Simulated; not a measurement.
# Mo4S8Al, a composed functional: a self-consistent calculation at fixed positions

Program: an electronic-structure code (development build), plane waves with its own PAW datasets. The cell matches entry 8104195 of the Crystallography Open Database, at 1.030 times its volume per atom.

## Input

Lengths are in Å, energies in eV and positions fractional. Keys for the starting density, mixing and convergence are left out.

```yaml
crystal:
  lattice:
    - [6.91757415, 0.0, 0.0]
    - [3.41960432, 6.01324019, 0.0]
    - [3.41960432, 1.98922166, 5.6746931]
  atoms:
    - { symbol: Mo, position: [0.399, 0.399, 0.399] }
    - { symbol: S, position: [0.636, 0.636, 0.636] }
    - { symbol: S, position: [0.64, 0.64, 0.097] }
    - { symbol: S, position: [0.097, 0.64, 0.64] }
    - { symbol: S, position: [0.64, 0.097, 0.64] }
    - { symbol: Al, position: [0.0, 0.0, 0.0] }
    - { symbol: S, position: [0.144, 0.144, 0.606] }
    - { symbol: S, position: [0.606, 0.144, 0.144] }
    - { symbol: S, position: [0.144, 0.606, 0.144] }
    - { symbol: S, position: [0.136, 0.136, 0.136] }
    - { symbol: Mo, position: [0.399, 0.399, 0.814] }
    - { symbol: Mo, position: [0.814, 0.399, 0.399] }
    - { symbol: Mo, position: [0.399, 0.814, 0.399] }
kpoints:
  mp_grid: { grid: [3, 3, 3], shift: [0.0, 0.0, 0.0] }
magnetization:
  spin_polarized: false
scf:
  occupations: { method: fermi_dirac }
  lower_state_search: "off"
hamiltonian:
  pseudopotentials: { kind: paw }
  xc: { exchange: { pbe: 0.77, rpw86: 0.23 }, correlation: pbe }
basis:
  ecutwfc: 420
```

## Result

- Free energy: -27655.2947 eV per cell, -2127.3304 eV per atom (its zero depends on the PAW datasets)
- Energy extrapolated to zero smearing: -27655.1826 eV per cell
- Valence electrons: 107
- k-points at the start of the run: 6
- Spin: not polarised

Electrons near each atom are the smooth valence density's integral over a sphere (radii in Å: Mo 1.40, S 1.32, Al 1.40). The spheres may overlap, only waves up to 11 Å⁻¹ are summed, and the values aren't ionic charges.

| Atom | Electrons |
|---|---|
| Mo 1 | 12.85 |
| S 2 | 5.56 |
| S 3 | 5.51 |
| S 4 | 5.51 |
| S 5 | 5.51 |
| Al 6 | 2.52 |
| S 7 | 5.48 |
| S 8 | 5.48 |
| S 9 | 5.48 |
| S 10 | 5.45 |
| Mo 11 | 12.78 |
| Mo 12 | 12.78 |
| Mo 13 | 12.78 |

Long-wave Fourier components of the smooth valence density, as its integral over the cell times exp(-iG·r), in electrons:

| h k l | d, Å | Re | Im |
|---|---|---|---|
| 0 0 1 | 5.675 | -21.7 | -9.84 |
| 1 0 0 | 5.675 | -21.7 | -9.84 |
| 0 1 0 | 5.675 | -21.7 | -9.84 |
| 1 1 1 | 5.632 | -19.9 | 10.3 |
| 1 0 1 | 4.905 | 9.39 | -0.16 |
| 1 1 0 | 4.905 | 9.39 | -0.16 |
| 0 1 1 | 4.905 | 9.39 | -0.16 |
| 1 0 -1 | 3.478 | 3.64 | 0.00 |
| 0 1 -1 | 3.478 | 3.64 | 0.00 |
| 1 -1 0 | 3.478 | 3.64 | 0.00 |
| 2 1 1 | 3.459 | 3.27 | -1.16 |
| 1 1 2 | 3.459 | 3.27 | -1.16 |
| 1 2 1 | 3.459 | 3.27 | -1.16 |
| 1 1 -1 | 2.966 | 7.84 | 10.5 |

This state isn't known to be the ground state.
